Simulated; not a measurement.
# Cs2Au2, a composed functional: a self-consistent calculation at fixed positions

Program: an electronic-structure code (development build), plane waves with its own PAW datasets. The cell is strained, with displaced atoms. It was generated, and needn't be a real material.

## Input

Lengths are in Å, energies in eV and positions fractional. Keys for the starting density, mixing and convergence are left out.

```yaml
crystal:
  lattice:
    - [8.420043, -0.136361, 0.124277]
    - [-0.06818, 4.345248, 0.062242]
    - [0.062138, 0.062242, 4.240287]
  atoms:
    - { symbol: Cs, position: [0.267793, 0.512524, 0.492231] }
    - { symbol: Cs, position: [0.734855, 0.519312, 0.513115] }
    - { symbol: Au, position: [0.999484, 0.003216, 0.992443] }
    - { symbol: Au, position: [0.510425, 0.015142, 0.975713] }
kpoints:
  mp_grid: { grid: [2, 4, 4], shift: [0.0, 0.5, 0.0] }
magnetization:
  spin_polarized: false
scf:
  occupations: { method: fermi_dirac }
  lower_state_search: "off"
hamiltonian:
  pseudopotentials: { kind: paw }
  xc: { exchange: { rpbe: 0.68, b88: 0.32 }, correlation: pbe }
basis:
  ecutwfc: 420
```

## Result

- Free energy: -37714.9820 eV per cell, -9428.7455 eV per atom (its zero depends on the PAW datasets)
- Energy extrapolated to zero smearing: -37714.9820 eV per cell
- Valence electrons: 56
- k-points at the start of the run: 16
- Spin: not polarised

Electrons near each atom are the smooth valence density's integral over a sphere (radii in Å: Cs 1.40, Au 1.40). The spheres may overlap, only waves up to 11 Å⁻¹ are summed, and the values aren't ionic charges.

| Atom | Electrons |
|---|---|
| Cs 1 | 6.70 |
| Cs 2 | 6.71 |
| Au 3 | 17.77 |
| Au 4 | 17.80 |

Long-wave Fourier components of the smooth valence density, as its integral over the cell times exp(-iG·r), in electrons:

| h k l | d, Å | Re | Im |
|---|---|---|---|
| 1 0 0 | 8.414 | -1.50 | 1.25 |
| 0 1 0 | 4.342 | 19.9 | -0.71 |
| 0 0 1 | 4.237 | 19.7 | 3.15 |
| 2 0 0 | 4.207 | 19.9 | -1.68 |
| 1 -1 0 | 3.911 | 1.14 | 0.01 |
| 1 0 1 | 3.831 | 0.39 | -0.53 |
| 1 1 0 | 3.808 | 0.91 | 1.93 |
| 1 0 -1 | 3.740 | 1.77 | 2.40 |
| 0 1 1 | 3.079 | 30.3 | 0.30 |
| 2 -1 0 | 3.072 | 30.2 | 0.40 |
| 2 0 1 | 3.031 | 29.8 | 0.70 |
| 0 1 -1 | 2.989 | 29.0 | -4.18 |
| 2 1 0 | 2.974 | 28.8 | -3.45 |
| 2 0 -1 | 2.942 | 28.2 | -3.72 |

This state isn't known to be the ground state.
